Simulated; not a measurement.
# Sn4Al4Zr6, a composed functional: a self-consistent calculation at fixed positions

Program: an electronic-structure code (development build), plane waves with its own PAW datasets. The cell is a slab in vacuum. It was generated, and needn't be a real material.

## Input

Lengths are in Å, energies in eV and positions fractional. Keys for the starting density, mixing and convergence are left out.

```yaml
crystal:
  lattice:
    - [9.644295, 0.0, 0.0]
    - [-1.139189, 4.38836, 0.0]
    - [0.0, 0.0, 19.1685]
  atoms:
    - { symbol: Sn, position: [0.6777, 0.311809, 0.129458] }
    - { symbol: Sn, position: [0.550367, 0.284418, 0.319394] }
    - { symbol: Sn, position: [0.200128, 0.594371, 0.182009] }
    - { symbol: Sn, position: [0.088284, 0.474214, 0.388845] }
    - { symbol: Al, position: [0.845513, 0.430397, 0.036122] }
    - { symbol: Al, position: [0.741728, 0.307206, 0.243284] }
    - { symbol: Al, position: [0.081889, 0.547162, 0.085394] }
    - { symbol: Al, position: [0.991566, 0.50762, 0.263871] }
    - { symbol: Zr, position: [0.929046, 0.979753, 0.154092] }
    - { symbol: Zr, position: [0.821111, 0.837534, 0.356442] }
    - { symbol: Zr, position: [0.343893, 0.209325, 0.082973] }
    - { symbol: Zr, position: [0.204476, 0.138547, 0.307184] }
    - { symbol: Zr, position: [0.583373, 0.769106, 0.020513] }
    - { symbol: Zr, position: [0.531713, 0.738613, 0.20817] }
kpoints:
  mp_grid: { grid: [2, 4, 1], shift: [0.5, 0.0, 0.0] }
magnetization:
  spin_polarized: false
scf:
  occupations: { method: fermi_dirac }
  lower_state_search: "off"
hamiltonian:
  pseudopotentials: { kind: paw }
  xc: { exchange: { rpbe: 0.87, b88: 0.13 }, correlation: pbe }
basis:
  ecutwfc: 420
```

## Result

- Free energy: -51439.5120 eV per cell, -3674.2509 eV per atom (its zero depends on the PAW datasets)
- Energy extrapolated to zero smearing: -51439.3090 eV per cell
- Valence electrons: 140
- k-points at the start of the run: 4
- Spin: not polarised

Electrons near each atom are the smooth valence density's integral over a sphere (radii in Å: Sn 1.40, Al 1.40, Zr 1.40). The spheres may overlap, only waves up to 11 Å⁻¹ are summed, and the values aren't ionic charges.

| Atom | Electrons |
|---|---|
| Sn 1 | 12.65 |
| Sn 2 | 12.38 |
| Sn 3 | 12.61 |
| Sn 4 | 12.36 |
| Al 5 | 2.12 |
| Al 6 | 2.69 |
| Al 7 | 2.48 |
| Al 8 | 2.35 |
| Zr 9 | 9.81 |
| Zr 10 | 9.70 |
| Zr 11 | 9.74 |
| Zr 12 | 9.87 |
| Zr 13 | 9.74 |
| Zr 14 | 9.85 |

Long-wave Fourier components of the smooth valence density, as its integral over the cell times exp(-iG·r), in electrons:

| h k l | d, Å | Re | Im |
|---|---|---|---|
| 0 0 1 | 19.169 | 24.1 | -100 |
| 0 0 2 | 9.584 | -25.3 | -13.5 |
| 1 0 0 | 9.335 | -5.48 | 2.57 |
| 1 0 1 | 8.393 | -18.9 | 6.68 |
| 1 0 -1 | 8.393 | -17.0 | 5.10 |
| 1 0 2 | 6.687 | 0.44 | 16.6 |
| 1 0 -2 | 6.687 | -4.41 | -7.19 |
| 0 0 3 | 6.389 | 9.11 | -19.6 |
| 1 0 3 | 5.273 | -3.99 | -5.03 |
| 1 0 -3 | 5.273 | -10.2 | 10.8 |
| 0 0 4 | 4.792 | -27.0 | -9.32 |
| 2 0 0 | 4.667 | 0.51 | -25.1 |
| 2 0 1 | 4.535 | -21.7 | 3.18 |
| 2 0 -1 | 4.535 | 14.7 | 0.79 |

This state isn't known to be the ground state.
